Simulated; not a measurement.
# Ag3LaIn2, PBE: a self-consistent calculation at fixed positions

Program: an electronic-structure code (development build), plane waves with its own PAW datasets. The cell is a known structure type with other elements put in, then strained and with its atoms displaced. It was generated, and needn't be a real material.

## Input

Lengths are in Å, energies in eV and positions fractional. Keys for the starting density, mixing and convergence are left out.

```yaml
crystal:
  lattice:
    - [5.940589, -0.013905, -0.033798]
    - [-2.982337, 5.226681, -0.078845]
    - [-0.023625, -0.077279, 4.26345]
  atoms:
    - { symbol: Ag, position: [0.518513, 0.989732, 0.487983] }
    - { symbol: Ag, position: [0.443089, 0.406806, 0.617024] }
    - { symbol: Ag, position: [0.003308, 0.467237, 0.50966] }
    - { symbol: La, position: [0.937222, 0.970656, 0.952966] }
    - { symbol: In, position: [0.342357, 0.646329, 0.019498] }
    - { symbol: In, position: [0.665227, 0.320655, 0.98104] }
kpoints:
  mp_grid: { grid: [4, 4, 4], shift: [0.0, 0.5, 0.0] }
magnetization:
  spin_polarized: false
scf:
  occupations: { method: fermi_dirac }
  lower_state_search: "off"
hamiltonian:
  pseudopotentials: { kind: paw }
  xc: pbe
basis:
  ecutwfc: 420
```

## Result

- Free energy: -40216.6236 eV per cell, -6702.7706 eV per atom (its zero depends on the PAW datasets)
- Energy extrapolated to zero smearing: -40216.5659 eV per cell
- Valence electrons: 94
- k-points at the start of the run: 32
- Spin: not polarised

Electrons near each atom are the smooth valence density's integral over a sphere (radii in Å: Ag 1.40, La 1.40, In 1.40). The spheres may overlap, only waves up to 11 Å⁻¹ are summed, and the values aren't ionic charges.

| Atom | Electrons |
|---|---|
| Ag 1 | 18.22 |
| Ag 2 | 18.43 |
| Ag 3 | 18.19 |
| La 4 | 8.19 |
| In 5 | 11.70 |
| In 6 | 11.85 |

Long-wave Fourier components of the smooth valence density, as its integral over the cell times exp(-iG·r), in electrons:

| h k l | d, Å | Re | Im |
|---|---|---|---|
| 0 1 0 | 5.217 | -16.9 | -11.1 |
| 1 -1 0 | 5.173 | -18.3 | 5.74 |
| 1 0 0 | 5.151 | -19.5 | -1.02 |
| 0 0 1 | 4.261 | -16.8 | 11.9 |
| 0 1 -1 | 3.361 | -2.71 | 15.4 |
| 1 0 -1 | 3.329 | 3.60 | 9.57 |
| 1 -1 1 | 3.302 | 17.2 | 8.85 |
| 1 -1 -1 | 3.276 | 10.1 | -11.4 |
| 0 1 1 | 3.243 | 10.5 | -0.56 |
| 1 0 1 | 3.239 | 5.70 | -1.24 |
| 1 -2 0 | 3.008 | 9.11 | 3.67 |
| 1 1 0 | 2.995 | 0.65 | 11.8 |
| 2 -1 0 | 2.970 | 5.23 | -2.28 |
| 0 2 0 | 2.608 | 22.7 | 16.1 |

This state isn't known to be the ground state.
